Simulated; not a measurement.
# Sb14Er3, PBE: a self-consistent calculation at fixed positions

Program: an electronic-structure code (development build), plane waves with its own PAW datasets. The system is an isolated atom, molecule or cluster in a periodic box.

## Input

Lengths are in Å, energies in eV and positions fractional. Keys for the starting density, mixing and convergence are left out.

```yaml
crystal:
  lattice:
    - [17.422694, 0.0, 0.0]
    - [0.0, 17.422694, 0.0]
    - [0.0, 0.0, 17.422694]
  atoms:
    - { symbol: Sb, position: [0.518078721, 0.46291431, 0.281762584] }
    - { symbol: Sb, position: [0.338450469, 0.365410872, 0.602816191] }
    - { symbol: Sb, position: [0.539726664, 0.67241162, 0.331024418] }
    - { symbol: Sb, position: [0.436123835, 0.574908182, 0.311401447] }
    - { symbol: Sb, position: [0.442053298, 0.267907435, 0.622439162] }
    - { symbol: Sb, position: [0.442053298, 0.46291431, 0.622439162] }
    - { symbol: Sb, position: [0.378177132, 0.537822492, 0.433840609] }
    - { symbol: Sb, position: [0.5, 0.230821745, 0.5] }
    - { symbol: Sb, position: [0.5, 0.5, 0.5] }
    - { symbol: Er, position: [0.293328485, 0.365410872, 0.416159494] }
    - { symbol: Er, position: [0.584848647, 0.67241162, 0.517681114] }
    - { symbol: Sb, position: [0.46370124, 0.67241162, 0.671700995] }
    - { symbol: Sb, position: [0.360098411, 0.574908182, 0.652078024] }
    - { symbol: Sb, position: [0.658776465, 0.365410872, 0.602816191] }
    - { symbol: Sb, position: [0.698503129, 0.537822492, 0.433840609] }
    - { symbol: Er, position: [0.613654482, 0.365410872, 0.416159494] }
    - { symbol: Sb, position: [0.680424408, 0.574908182, 0.652078024] }
kpoints:
  mp_grid: { grid: [1, 1, 1], shift: [0.0, 0.0, 0.0] }
magnetization:
  spin_polarized: false
scf:
  occupations: { method: fermi_dirac }
  lower_state_search: "off"
hamiltonian:
  pseudopotentials: { kind: paw }
  xc: pbe
basis:
  ecutwfc: 420
```

## Result

- Free energy: -127025.1480 eV per cell, -7472.0675 eV per atom (its zero depends on the PAW datasets)
- Energy extrapolated to zero smearing: -127024.0514 eV per cell
- Valence electrons: 276
- k-points at the start of the run: 1
- Spin: not polarised

Electrons near each atom are the smooth valence density's integral over a sphere (radii in Å: Sb 1.40, Er 1.40). The spheres may overlap, only waves up to 11 Å⁻¹ are summed, and the values aren't ionic charges.

| Atom | Electrons |
|---|---|
| Sb 1 | 13.13 |
| Sb 2 | 13.37 |
| Sb 3 | 13.11 |
| Sb 4 | 13.55 |
| Sb 5 | 13.30 |
| Sb 6 | 13.55 |
| Sb 7 | 13.40 |
| Sb 8 | 13.16 |
| Sb 9 | 13.38 |
| Er 10 | 19.90 |
| Er 11 | 19.87 |
| Sb 12 | 13.11 |
| Sb 13 | 13.29 |
| Sb 14 | 12.82 |
| Sb 15 | 12.85 |
| Er 16 | 19.88 |
| Sb 17 | 12.82 |

Long-wave Fourier components of the smooth valence density, as its integral over the cell times exp(-iG·r), in electrons:

| h k l | d, Å | Re | Im |
|---|---|---|---|
| 0 0 1 | 17.423 | -199 | 3.40 |
| 0 1 0 | 17.423 | -183 | -18.1 |
| 1 0 0 | 17.423 | -201 | -4.17 |
| 0 1 1 | 12.320 | 131 | 31.8 |
| 0 1 -1 | 12.320 | 126 | 18.8 |
| 1 0 1 | 12.320 | 147 | 0.13 |
| 1 0 -1 | 12.320 | 136 | -1.17 |
| 1 1 0 | 12.320 | 108 | 7.35 |
| 1 -1 0 | 12.320 | 148 | -1.97 |
| 1 1 1 | 10.059 | -74.6 | -22.5 |
| 1 1 -1 | 10.059 | -60.1 | -2.51 |
| 1 -1 1 | 10.059 | -98.4 | 4.38 |
| 1 -1 -1 | 10.059 | -109 | 21.2 |
| 0 0 2 | 8.711 | 48.3 | -14.0 |

This state isn't known to be the ground state.
